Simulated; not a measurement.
# K2Si8Os6, RPBE: a self-consistent calculation at fixed positions

Program: an electronic-structure code (development build), plane waves with its own PAW datasets. The cell is a known structure type with other elements put in, at an estimated volume. It was generated, and needn't be a real material.

## Input

Lengths are in Å, energies in eV and positions fractional. Keys for the starting density, mixing and convergence are left out.

```yaml
crystal:
  lattice:
    - [3.49798902, 0.0, 0.0]
    - [1.74899451, -7.12075161, 0.0]
    - [0.0, 0.0, -11.71840616]
  atoms:
    - { symbol: K, position: [0.5, 0.0, 0.0] }
    - { symbol: K, position: [0.5, 0.0, 0.5] }
    - { symbol: Si, position: [0.156, 0.688, 0.891] }
    - { symbol: Si, position: [0.844, 0.312, 0.391] }
    - { symbol: Si, position: [0.844, 0.312, 0.109] }
    - { symbol: Si, position: [0.156, 0.688, 0.609] }
    - { symbol: Si, position: [0.377, 0.246, 0.75] }
    - { symbol: Si, position: [0.623, 0.754, 0.25] }
    - { symbol: Os, position: [0.0149, 0.9702, 0.75] }
    - { symbol: Os, position: [0.9851, 0.0298, 0.25] }
    - { symbol: Si, position: [0.655, 0.69, 0.75] }
    - { symbol: Si, position: [0.345, 0.31, 0.25] }
    - { symbol: Os, position: [0.2002, 0.5996, 0.3927] }
    - { symbol: Os, position: [0.7998, 0.4004, 0.8927] }
    - { symbol: Os, position: [0.7998, 0.4004, 0.6073] }
    - { symbol: Os, position: [0.2002, 0.5996, 0.1073] }
kpoints:
  mp_grid: { grid: [5, 3, 2], shift: [0.5, 0.0, 0.0] }
magnetization:
  spin_polarized: false
scf:
  occupations: { method: fermi_dirac }
  lower_state_search: "off"
hamiltonian:
  pseudopotentials: { kind: paw }
  xc: rpbe
basis:
  ecutwfc: 420
```

## Result

- Free energy: -76576.8109 eV per cell, -4786.0507 eV per atom (its zero depends on the PAW datasets)
- Energy extrapolated to zero smearing: -76576.6022 eV per cell
- Valence electrons: 146
- k-points at the start of the run: 16
- Spin: not polarised

Electrons near each atom are the smooth valence density's integral over a sphere (radii in Å: K 1.40, Si 1.40, Os 1.40). The spheres may overlap, only waves up to 11 Å⁻¹ are summed, and the values aren't ionic charges.

| Atom | Electrons |
|---|---|
| K 1 | 7.97 |
| K 2 | 7.97 |
| Si 3 | 3.53 |
| Si 4 | 3.53 |
| Si 5 | 3.53 |
| Si 6 | 3.53 |
| Si 7 | 3.37 |
| Si 8 | 3.37 |
| Os 9 | 14.69 |
| Os 10 | 14.69 |
| Si 11 | 3.79 |
| Si 12 | 3.79 |
| Os 13 | 14.59 |
| Os 14 | 14.59 |
| Os 15 | 14.59 |
| Os 16 | 14.59 |

Long-wave Fourier components of the smooth valence density, as its integral over the cell times exp(-iG·r), in electrons:

| h k l | d, Å | Re | Im |
|---|---|---|---|
| 0 1 0 | 7.121 | -9.45 | 0.00 |
| 0 1 1 | 6.085 | 8.66 | 0.00 |
| 0 1 -1 | 6.085 | -8.66 | 0.00 |
| 0 0 2 | 5.859 | -9.35 | 0.00 |
| 0 1 2 | 4.524 | -18.7 | 0.00 |
| 0 1 -2 | 4.524 | -18.7 | 0.00 |
| 0 2 0 | 3.560 | 34.8 | 0.00 |
| 0 1 3 | 3.425 | 20.6 | 0.00 |
| 0 1 -3 | 3.425 | -20.6 | 0.00 |
| 0 2 1 | 3.407 | -27.1 | 0.00 |
| 0 2 -1 | 3.407 | 27.1 | 0.00 |
| 1 0 0 | 3.397 | 21.2 | 0.00 |
| 1 1 0 | 3.397 | 21.2 | 0.00 |
| 1 0 1 | 3.263 | -19.1 | 0.00 |

This state isn't known to be the ground state.
